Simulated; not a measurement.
# MoS, PBE: a self-consistent calculation at fixed positions

Program: an electronic-structure code (development build), plane waves with its own PAW datasets. The cell is a known structure type with other elements put in, at an estimated volume. It was generated, and needn't be a real material.

## Input

Lengths are in Å, energies in eV and positions fractional. Keys for the starting density, mixing and convergence are left out.

```yaml
crystal:
  lattice:
    - [0.0, 2.515376, 2.515376]
    - [2.515376, 0.0, 2.515376]
    - [2.515376, 2.515376, 0.0]
  atoms:
    - { symbol: Mo, position: [0.0, 0.0, 0.0] }
    - { symbol: S, position: [0.5, 0.5, 0.5] }
kpoints:
  mp_grid: { grid: [6, 6, 6], shift: [0.0, 0.0, 0.0] }
magnetization:
  spin_polarized: false
scf:
  occupations: { method: fermi_dirac }
  lower_state_search: "off"
hamiltonian:
  pseudopotentials: { kind: paw }
  xc: pbe
basis:
  ecutwfc: 420
```

## Result

- Free energy: -5857.6861 eV per cell, -2928.8430 eV per atom (its zero depends on the PAW datasets)
- Energy extrapolated to zero smearing: -5857.6373 eV per cell
- Valence electrons: 20
- k-points at the start of the run: 16
- Spin: not polarised

Electrons near each atom are the smooth valence density's integral over a sphere (radii in Å: Mo 1.40, S 1.32). The spheres may overlap, only waves up to 11 Å⁻¹ are summed, and the values aren't ionic charges.

| Atom | Electrons |
|---|---|
| Mo 1 | 12.65 |
| S 2 | 5.70 |

Long-wave Fourier components of the smooth valence density, as its integral over the cell times exp(-iG·r), in electrons:

| h k l | d, Å | Re | Im |
|---|---|---|---|
| 0 0 1 | 2.905 | 5.00 | 0.00 |
| 0 1 0 | 2.905 | 5.00 | 0.00 |
| 1 0 0 | 2.905 | 5.00 | 0.00 |
| 1 1 1 | 2.905 | 5.00 | 0.00 |
| 0 1 1 | 2.515 | 8.04 | 0.00 |
| 1 0 1 | 2.515 | 8.04 | 0.00 |
| 1 1 0 | 2.515 | 8.04 | 0.00 |
| 0 1 -1 | 1.779 | 3.86 | 0.00 |
| 1 0 -1 | 1.779 | 3.86 | 0.00 |
| 1 1 2 | 1.779 | 3.86 | 0.00 |
| 1 -1 0 | 1.779 | 3.86 | 0.00 |
| 1 2 1 | 1.779 | 3.86 | 0.00 |
| 2 1 1 | 1.779 | 3.86 | 0.00 |
| 0 1 2 | 1.517 | 2.31 | 0.00 |

This state isn't known to be the ground state.
